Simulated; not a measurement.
# Ti2CrS4, PBE +U: a self-consistent calculation at fixed positions

Program: an electronic-structure code (development build), plane waves with its own PAW datasets. The cell is a known structure type with other elements put in, at an estimated volume. It was generated, and needn't be a real material.

## Input

Lengths are in Å, energies in eV and positions fractional. Keys for the starting density, mixing and convergence are left out.

```yaml
crystal:
  lattice:
    - [0.0, 5.314831, 0.0]
    - [5.314831, 0.0, 0.0]
    - [2.657416, 2.657416, -4.801077]
  atoms:
    - { symbol: Ti, position: [0.5, 0.5, 0.0], spin: 1.0 }
    - { symbol: Ti, position: [0.75, 0.25, 0.5], spin: 1.0 }
    - { symbol: Cr, position: [0.0, 0.0, 0.0], spin: 3.0 }
    - { symbol: S, position: [0.4, 0.41, 0.72] }
    - { symbol: S, position: [0.59, 0.12, 0.28] }
    - { symbol: S, position: [0.88, 0.87, 0.72] }
    - { symbol: S, position: [0.13, 0.6, 0.28] }
kpoints:
  mp_grid: { grid: [4, 4, 4], shift: [0.0, 0.0, 0.0] }
magnetization:
  spin_polarized: true
  magnetic_field: 36.16
scf:
  occupations: { method: fermi_dirac }
  lower_state_search: "off"
hamiltonian:
  pseudopotentials: { kind: paw }
  xc: pbe
  hubbard:
    projectors: all-electron-ortho-atomic
    sites:
      - { l: d, u_eff: 6.12, site: 0 }
      - { l: d, u_eff: 6.12, site: 1 }
      - { l: d, u_eff: 4.37, site: 2 }
basis:
  ecutwfc: 420
```

## Result

- Free energy: -11978.4030 eV per cell, -1711.2004 eV per atom (its zero depends on the PAW datasets)
- Energy extrapolated to zero smearing: -11978.4020 eV per cell
- Valence electrons: 62
- k-points at the start of the run: 36 (the crystal's symmetry wasn't imposed)
- Spin: collinear
- Total spin moment of the cell: about 6.0 μB

Electrons near each atom are the smooth valence density's integral over a sphere (radii in Å: Ti 1.40, Cr 1.40, S 1.32). The spheres may overlap, only waves up to 11 Å⁻¹ are summed, and the values aren't ionic charges. The spin moments are the program's own, from other spheres that don't overlap.

| Atom | Electrons | Spin moment, μB |
|---|---|---|
| Ti 1 | 11.40 | 0.83 |
| Ti 2 | 11.49 | 0.50 |
| Cr 3 | 13.25 | 3.70 |
| S 4 | 5.67 | -0.08 |
| S 5 | 5.67 | -0.08 |
| S 6 | 5.67 | -0.08 |
| S 7 | 5.67 | -0.08 |

Long-wave Fourier components of the smooth valence density, as its integral over the cell times exp(-iG·r), in electrons:

| h k l | d, Å | Re | Im |
|---|---|---|---|
| 0 0 1 | 4.801 | 8.40 | 0.00 |
| 0 1 1 | 4.650 | 1.21 | 8.89 |
| 1 0 1 | 4.650 | 1.21 | -8.89 |
| 0 1 0 | 4.650 | 1.21 | -8.89 |
| 1 0 0 | 4.650 | 1.21 | 8.89 |
| 1 -1 0 | 3.758 | 10.8 | 0.00 |
| 1 1 1 | 3.758 | 10.8 | 0.00 |
| 1 1 2 | 2.959 | 23.6 | -10.3 |
| 1 -1 1 | 2.959 | 23.6 | 10.3 |
| 1 -1 -1 | 2.959 | 23.6 | -10.3 |
| 1 1 0 | 2.959 | 23.6 | 10.3 |
| 0 1 2 | 2.742 | 2.88 | -6.78 |
| 1 0 2 | 2.742 | 2.88 | 6.78 |
| 0 1 -1 | 2.742 | 2.88 | 6.78 |

This state isn't known to be the ground state.
